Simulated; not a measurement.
# Cd2Ge2Ru4S8, r2SCAN: a self-consistent calculation at fixed positions

Program: an electronic-structure code (development build), plane waves with its own PAW datasets. The cell is a slab in vacuum. It was generated, and needn't be a real material.

## Input

Lengths are in Å, energies in eV and positions fractional. Keys for the starting density, mixing and convergence are left out.

```yaml
crystal:
  lattice:
    - [6.722575, 0.0, 0.0]
    - [-0.11453, -9.87211, 0.0]
    - [0.0, 0.0, 12.376261]
  atoms:
    - { symbol: Cd, position: [0.135006, 0.727232, 0.266126] }
    - { symbol: Cd, position: [0.853863, 0.225839, 0.271091] }
    - { symbol: Ge, position: [0.174405, 0.420678, 0.069551] }
    - { symbol: Ge, position: [0.819338, 0.936517, 0.072288] }
    - { symbol: Ru, position: [0.307665, 0.381855, 0.364897] }
    - { symbol: Ru, position: [0.661132, 0.573711, 0.162909] }
    - { symbol: Ru, position: [0.330801, 0.076381, 0.164894] }
    - { symbol: Ru, position: [0.664805, 0.883638, 0.364747] }
    - { symbol: S, position: [0.122299, 0.890188, 0.114798] }
    - { symbol: S, position: [0.871769, 0.382541, 0.113125] }
    - { symbol: S, position: [0.315465, 0.516121, 0.204445] }
    - { symbol: S, position: [0.658033, 0.744505, 0.02834] }
    - { symbol: S, position: [0.327494, 0.238268, 0.024555] }
    - { symbol: S, position: [0.664674, 0.024097, 0.205981] }
    - { symbol: S, position: [0.186234, 0.165021, 0.324172] }
    - { symbol: S, position: [0.795538, 0.671684, 0.324002] }
kpoints:
  mp_grid: { grid: [3, 2, 1], shift: [0.5, 0.0, 0.0] }
magnetization:
  spin_polarized: false
scf:
  occupations: { method: fermi_dirac }
  lower_state_search: "off"
hamiltonian:
  pseudopotentials: { kind: paw }
  xc: r2scan
basis:
  ecutwfc: 500
```

## Result

- Free energy: -55942.9796 eV per cell, -3496.4362 eV per atom (its zero depends on the PAW datasets)
- Energy extrapolated to zero smearing: -55942.7682 eV per cell
- Valence electrons: 180
- k-points at the start of the run: 4
- Spin: not polarised

Electrons near each atom are the smooth valence density's integral over a sphere (radii in Å: Cd 1.40, Ge 1.40, Ru 1.40, S 1.32). The spheres may overlap, only waves up to 11 Å⁻¹ are summed, and the values aren't ionic charges.

| Atom | Electrons |
|---|---|
| Cd 1 | 18.72 |
| Cd 2 | 18.76 |
| Ge 3 | 13.44 |
| Ge 4 | 13.32 |
| Ru 5 | 14.86 |
| Ru 6 | 14.94 |
| Ru 7 | 15.06 |
| Ru 8 | 14.85 |
| S 9 | 5.47 |
| S 10 | 5.46 |
| S 11 | 5.57 |
| S 12 | 5.29 |
| S 13 | 5.36 |
| S 14 | 5.61 |
| S 15 | 5.39 |
| S 16 | 5.37 |

Long-wave Fourier components of the smooth valence density, as its integral over the cell times exp(-iG·r), in electrons:

| h k l | d, Å | Re | Im |
|---|---|---|---|
| 0 0 1 | 12.376 | 33.7 | -130 |
| 0 1 0 | 9.872 | 1.30 | -1.87 |
| 0 1 1 | 7.718 | -0.55 | -1.74 |
| 0 1 -1 | 7.718 | 0.98 | 0.20 |
| 1 0 0 | 6.722 | 8.31 | -0.58 |
| 0 0 2 | 6.188 | -39.4 | -18.2 |
| 1 0 1 | 5.907 | 5.27 | -8.42 |
| 1 0 -1 | 5.907 | 5.51 | 8.25 |
| 1 -1 0 | 5.587 | 19.1 | 21.2 |
| 1 1 0 | 5.527 | -21.6 | 17.3 |
| 0 1 2 | 5.243 | -0.13 | -0.98 |
| 0 1 -2 | 5.243 | -0.49 | -0.78 |
| 1 -1 1 | 5.092 | 17.4 | -7.49 |
| 1 -1 -1 | 5.092 | -1.38 | -2.68 |

This state isn't known to be the ground state.
